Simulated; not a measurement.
# SrCd2P2, LDA: a self-consistent calculation at fixed positions

Program: an electronic-structure code (development build), plane waves with its own PAW datasets. The cell is a known structure type with other elements put in, then strained and with its atoms displaced. It was generated, and needn't be a real material.

## Input

Lengths are in Å, energies in eV and positions fractional. Keys for the starting density, mixing and convergence are left out.

```yaml
crystal:
  lattice:
    - [2.206587, 3.885031, 0.00517]
    - [-2.208982, 3.886414, -0.010651]
    - [0.02628, -0.005257, 7.404017]
  atoms:
    - { symbol: Sr, position: [0.012052, 0.974128, 0.012553] }
    - { symbol: Cd, position: [0.333416, 0.325367, 0.645874] }
    - { symbol: Cd, position: [0.690146, 0.665869, 0.360338] }
    - { symbol: P, position: [0.307583, 0.359185, 0.243873] }
    - { symbol: P, position: [0.670401, 0.686561, 0.735041] }
kpoints:
  mp_grid: { grid: [5, 5, 3], shift: [0.0, 0.5, 0.0] }
magnetization:
  spin_polarized: false
scf:
  occupations: { method: fermi_dirac }
  lower_state_search: "off"
hamiltonian:
  pseudopotentials: { kind: paw }
  xc: lda
basis:
  ecutwfc: 420
```

## Result

- Free energy: -21134.6858 eV per cell, -4226.9372 eV per atom (its zero depends on the PAW datasets)
- Energy extrapolated to zero smearing: -21134.6855 eV per cell
- Valence electrons: 60
- k-points at the start of the run: 38
- Spin: not polarised

Electrons near each atom are the smooth valence density's integral over a sphere (radii in Å: Sr 1.40, Cd 1.40, P 1.39). The spheres may overlap, only waves up to 11 Å⁻¹ are summed, and the values aren't ionic charges.

| Atom | Electrons |
|---|---|
| Sr 1 | 8.03 |
| Cd 2 | 18.74 |
| Cd 3 | 18.74 |
| P 4 | 4.42 |
| P 5 | 4.41 |

Long-wave Fourier components of the smooth valence density, as its integral over the cell times exp(-iG·r), in electrons:

| h k l | d, Å | Re | Im |
|---|---|---|---|
| 0 0 1 | 7.404 | -14.9 | -0.24 |
| 1 1 0 | 3.886 | -15.2 | 1.62 |
| 0 1 0 | 3.840 | -11.8 | 0.97 |
| 1 0 0 | 3.838 | -9.81 | 0.35 |
| 0 0 2 | 3.702 | -6.26 | -1.35 |
| 1 1 -1 | 3.443 | 30.6 | 0.65 |
| 1 1 1 | 3.439 | 1.27 | 0.56 |
| 0 1 -1 | 3.418 | -2.14 | -0.12 |
| 1 0 1 | 3.415 | 29.3 | -4.05 |
| 1 0 -1 | 3.400 | -3.02 | 0.70 |
| 0 1 1 | 3.399 | 29.9 | 0.98 |
| 1 1 -2 | 2.682 | -11.0 | 0.75 |
| 1 1 2 | 2.678 | 28.1 | -2.17 |
| 0 1 -2 | 2.674 | 28.7 | 2.47 |

This state isn't known to be the ground state.
